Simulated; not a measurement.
# Rh4Lu2, PBE: a self-consistent calculation at fixed positions

Program: an electronic-structure code (development build), plane waves with its own PAW datasets. The cell is a known structure type with other elements put in, then strained and with its atoms displaced. It was generated, and needn't be a real material.

## Input

Lengths are in Å, energies in eV and positions fractional. Keys for the starting density, mixing and convergence are left out.

```yaml
crystal:
  lattice:
    - [-0.122773, 3.786598, 3.676303]
    - [3.587679, -0.086412, 3.639942]
    - [3.648363, 3.810922, -0.147096]
  atoms:
    - { symbol: Rh, position: [0.670175, 0.5691, 0.668766] }
    - { symbol: Rh, position: [0.152084, 0.55805, 0.618014] }
    - { symbol: Rh, position: [0.640759, 0.697177, 0.075238] }
    - { symbol: Rh, position: [0.627516, 0.072837, 0.645792] }
    - { symbol: Lu, position: [0.976963, 0.035845, 0.005388] }
    - { symbol: Lu, position: [0.221046, 0.256659, 0.231928] }
kpoints:
  mp_grid: { grid: [4, 4, 4], shift: [0.0, 0.5, 0.5] }
magnetization:
  spin_polarized: false
scf:
  occupations: { method: fermi_dirac }
  lower_state_search: "off"
hamiltonian:
  pseudopotentials: { kind: paw }
  xc: pbe
basis:
  ecutwfc: 420
```

## Result

- Free energy: -55078.3825 eV per cell, -9179.7304 eV per atom (its zero depends on the PAW datasets)
- Energy extrapolated to zero smearing: -55078.2970 eV per cell
- Valence electrons: 118
- k-points at the start of the run: 32
- Spin: not polarised

Electrons near each atom are the smooth valence density's integral over a sphere (radii in Å: Rh 1.40, Lu 1.40). The spheres may overlap, only waves up to 11 Å⁻¹ are summed, and the values aren't ionic charges.

| Atom | Electrons |
|---|---|
| Rh 1 | 16.57 |
| Rh 2 | 16.43 |
| Rh 3 | 16.64 |
| Rh 4 | 16.66 |
| Lu 5 | 23.03 |
| Lu 6 | 22.96 |

Long-wave Fourier components of the smooth valence density, as the integral over the cell of the density times exp(-iG·r), in electrons:

| h k l | d, Å | Re | Im |
|---|---|---|---|
| 0 0 1 | 4.419 | 9.99 | 4.58 |
| 1 0 0 | 4.383 | 7.27 | 3.89 |
| 0 1 0 | 4.319 | 1.85 | -7.69 |
| 1 1 1 | 4.191 | 0.92 | -5.07 |
| 1 0 1 | 3.840 | -8.94 | -1.79 |
| 1 1 0 | 3.727 | -12.5 | -3.33 |
| 0 1 1 | 3.676 | 5.28 | -5.30 |
| 0 1 -1 | 2.715 | 32.9 | 6.21 |
| 1 0 -1 | 2.685 | 32.6 | 10.9 |
| 1 -1 0 | 2.679 | 30.1 | 15.6 |
| 2 1 1 | 2.635 | 30.5 | 8.89 |
| 1 1 2 | 2.632 | 30.8 | 10.7 |
| 1 2 1 | 2.554 | 26.5 | -7.56 |
| 1 -1 1 | 2.319 | 31.9 | -17.5 |

This state isn't known to be the ground state.
